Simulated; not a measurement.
# Sr2Rh4, LDA with spin-orbit coupling: a self-consistent calculation at fixed positions

Program: an electronic-structure code (development build), plane waves with its own PAW datasets. The cell is a known structure type with other elements put in, at an estimated volume. It was generated, and needn't be a real material.

## Input

Lengths are in Å, energies in eV and positions fractional. Keys for the starting density, mixing and convergence are left out.

```yaml
crystal:
  lattice:
    - [0.0, 3.88036057, 3.88036057]
    - [3.88036057, 0.0, 3.88036057]
    - [3.88036057, 3.88036057, 0.0]
  atoms:
    - { symbol: Sr, position: [0.0, 0.0, 0.0] }
    - { symbol: Sr, position: [0.25, 0.25, 0.25] }
    - { symbol: Rh, position: [0.625, 0.625, 0.625], spin: 1, spin_axis: [0.0, 0.70711, 0.70711] }
    - { symbol: Rh, position: [0.125, 0.625, 0.625], spin: 1, spin_axis: [0.0, 0.70711, 0.70711] }
    - { symbol: Rh, position: [0.625, 0.625, 0.125], spin: 1, spin_axis: [0.0, 0.70711, 0.70711] }
    - { symbol: Rh, position: [0.625, 0.125, 0.625], spin: 1, spin_axis: [0.0, 0.70711, 0.70711] }
kpoints:
  mp_grid: { grid: [4, 4, 4], shift: [0.0, 0.0, 0.0] }
magnetization:
  noncollinear: true
  spin_orbit: true
scf:
  occupations: { method: fermi_dirac }
hamiltonian:
  pseudopotentials: { kind: paw_fr }
  xc: lda
basis:
  ecutwfc: 420
```

## Result

- Free energy: -32012.5588 eV per cell, -5335.4265 eV per atom (its zero depends on the PAW datasets)
- Energy extrapolated to zero smearing: -32012.4299 eV per cell
- Valence electrons: 88
- k-points at the start of the run: 18
- Spin: spinor wavefunctions, with every site's spin moment under 0.01 μB

Electrons near each atom are the smooth valence density's integral over a sphere (radii in Å: Sr 1.40, Rh 1.40). The spheres may overlap, only waves up to 11 Å⁻¹ are summed, and the values aren't ionic charges.

| Atom | Electrons |
|---|---|
| Sr 1 | 8.19 |
| Sr 2 | 8.19 |
| Rh 3 | 16.20 |
| Rh 4 | 16.20 |
| Rh 5 | 16.20 |
| Rh 6 | 16.20 |

Long-wave Fourier components of the smooth valence density, as its integral over the cell times exp(-iG·r), in electrons:

| h k l | d, Å | Re | Im |
|---|---|---|---|
| 0 1 0 | 4.481 | -12.6 | 12.6 |
| 1 0 0 | 4.481 | -12.6 | 12.6 |
| 0 0 1 | 4.481 | -12.6 | 12.6 |
| 1 1 1 | 4.481 | -12.6 | -12.6 |
| 1 2 1 | 2.744 | 8.08 | 0.00 |
| 1 -1 0 | 2.744 | 8.08 | 0.00 |
| 2 1 1 | 2.744 | 8.08 | 0.00 |
| 0 1 -1 | 2.744 | 8.08 | 0.00 |
| 1 0 -1 | 2.744 | 8.08 | 0.00 |
| 1 1 2 | 2.744 | 8.08 | 0.00 |
| 0 2 1 | 2.340 | 15.0 | 15.0 |
| 1 2 0 | 2.340 | 15.0 | 15.0 |
| 1 -1 1 | 2.340 | 15.0 | -15.0 |
| 1 -1 -1 | 2.340 | 15.0 | 15.0 |

This state isn't known to be the ground state.
